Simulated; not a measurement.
# Pd2Nb, PBE: a self-consistent calculation at fixed positions

Program: an electronic-structure code (development build), plane waves with its own PAW datasets. The cell is a known structure type with other elements put in, then strained and with its atoms displaced. It was generated, and needn't be a real material.

## Input

Lengths are in Å, energies in eV and positions fractional. Keys for the starting density, mixing and convergence are left out.

```yaml
crystal:
  lattice:
    - [4.321355, 0.019809, 0.001766]
    - [-2.143523, 3.756936, -0.045792]
    - [0.001155, -0.033909, 2.733345]
  atoms:
    - { symbol: Pd, position: [0.342847, 0.699838, 0.547436] }
    - { symbol: Pd, position: [0.601334, 0.35027, 0.563969] }
    - { symbol: Nb, position: [0.010123, 0.967276, 0.898672] }
kpoints:
  mp_grid: { grid: [5, 5, 7], shift: [0.5, 0.0, 0.0] }
magnetization:
  spin_polarized: false
scf:
  occupations: { method: fermi_dirac }
  lower_state_search: "off"
hamiltonian:
  pseudopotentials: { kind: paw }
  xc: pbe
basis:
  ecutwfc: 420
```

## Result

- Free energy: -18496.7928 eV per cell, -6165.5976 eV per atom (its zero depends on the PAW datasets)
- Energy extrapolated to zero smearing: -18496.7512 eV per cell
- Valence electrons: 49
- k-points at the start of the run: 88
- Spin: not polarised

Electrons near each atom are the smooth valence density's integral over a sphere (radii in Å: Pd 1.40, Nb 1.40). The spheres may overlap, only waves up to 11 Å⁻¹ are summed, and the values aren't ionic charges.

| Atom | Electrons |
|---|---|
| Pd 1 | 17.88 |
| Pd 2 | 17.91 |
| Nb 3 | 11.70 |

Long-wave Fourier components of the smooth valence density, as its integral over the cell times exp(-iG·r), in electrons:

| h k l | d, Å | Re | Im |
|---|---|---|---|
| 0 1 0 | 3.766 | -3.91 | 3.66 |
| 1 0 0 | 3.763 | -9.93 | -3.80 |
| 1 -1 0 | 3.733 | -0.43 | -5.17 |
| 0 0 1 | 2.733 | -15.3 | 11.0 |
| 0 1 -1 | 2.238 | 11.0 | -0.55 |
| 1 0 -1 | 2.223 | 14.1 | 3.37 |
| 1 -1 1 | 2.219 | 10.6 | 1.51 |
| 1 0 1 | 2.199 | 14.4 | 0.46 |
| 1 -1 -1 | 2.192 | 6.28 | -0.43 |
| 0 1 1 | 2.187 | 10.1 | -0.86 |
| 1 1 0 | 2.179 | 20.3 | 0.92 |
| 1 -2 0 | 2.162 | 18.3 | 5.71 |
| 2 -1 0 | 2.161 | 17.2 | 5.91 |
| 0 2 0 | 1.883 | -4.41 | 3.82 |

This state isn't known to be the ground state.
